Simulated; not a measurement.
# BaSb2O6, PBE: a self-consistent calculation at fixed positions

Program: an electronic-structure code (development build), plane waves with its own PAW datasets. The cell matches entry 2009658 of the Crystallography Open Database, at 1.011 times its volume per atom.

## Input

Lengths are in Å, energies in eV and positions fractional. Keys for the starting density, mixing and convergence are left out.

```yaml
crystal:
  lattice:
    - [2.661782, 4.610339, 0.0]
    - [-2.661782, 4.610339, 0.0]
    - [0.0, 0.0, 5.781883]
  atoms:
    - { symbol: Ba, position: [0.0, 0.0, 0.0] }
    - { symbol: Sb, position: [0.33333, 0.33334, 0.5] }
    - { symbol: Sb, position: [0.66667, 0.66666, 0.5] }
    - { symbol: O, position: [0.3875, 0.6125, 0.3159] }
    - { symbol: O, position: [0.0, 0.3875, 0.3159] }
    - { symbol: O, position: [0.6125, 0.0, 0.3159] }
    - { symbol: O, position: [0.0, 0.6125, 0.6841] }
    - { symbol: O, position: [0.6125, 0.3875, 0.6841] }
    - { symbol: O, position: [0.3875, 0.0, 0.6841] }
kpoints:
  mp_grid: { grid: [4, 4, 3], shift: [0.0, 0.0, 0.5] }
magnetization:
  spin_polarized: false
scf:
  occupations: { method: fermi_dirac }
  lower_state_search: "off"
hamiltonian:
  pseudopotentials: { kind: paw }
  xc: pbe
basis:
  ecutwfc: 420
```

## Result

- Free energy: -22324.5662 eV per cell, -2480.5074 eV per atom (its zero depends on the PAW datasets)
- Energy extrapolated to zero smearing: -22324.5662 eV per cell
- Valence electrons: 76
- k-points at the start of the run: 9
- Spin: not polarised

Electrons near each atom are the smooth valence density's integral over a sphere (radii in Å: Ba 1.40, Sb 1.40, O 0.95). The spheres may overlap, only waves up to 11 Å⁻¹ are summed, and the values aren't ionic charges.

| Atom | Electrons |
|---|---|
| Ba 1 | 7.33 |
| Sb 2 | 14.19 |
| Sb 3 | 14.19 |
| O 4 | 5.80 |
| O 5 | 5.80 |
| O 6 | 5.80 |
| O 7 | 5.80 |
| O 8 | 5.80 |
| O 9 | 5.80 |

Long-wave Fourier components of the smooth valence density, as its integral over the cell times exp(-iG·r), in electrons:

| h k l | d, Å | Re | Im |
|---|---|---|---|
| 0 0 1 | 5.782 | -31.3 | 0.00 |
| 0 1 0 | 4.610 | -10.9 | 0.00 |
| 1 0 0 | 4.610 | -10.9 | 0.00 |
| 1 1 0 | 4.610 | -10.9 | 0.00 |
| 0 1 1 | 3.605 | 16.5 | 0.00 |
| 0 1 -1 | 3.605 | 16.5 | 0.00 |
| 1 0 1 | 3.605 | 16.5 | 0.00 |
| 1 0 -1 | 3.605 | 16.5 | 0.00 |
| 1 1 1 | 3.605 | 16.5 | 0.00 |
| 1 1 -1 | 3.605 | 16.5 | 0.00 |
| 0 0 2 | 2.891 | 2.24 | 0.00 |
| 1 -1 0 | 2.662 | 7.10 | 0.00 |
| 1 2 0 | 2.662 | 7.10 | 0.00 |
| 2 1 0 | 2.662 | 7.10 | 0.00 |

This state isn't known to be the ground state.
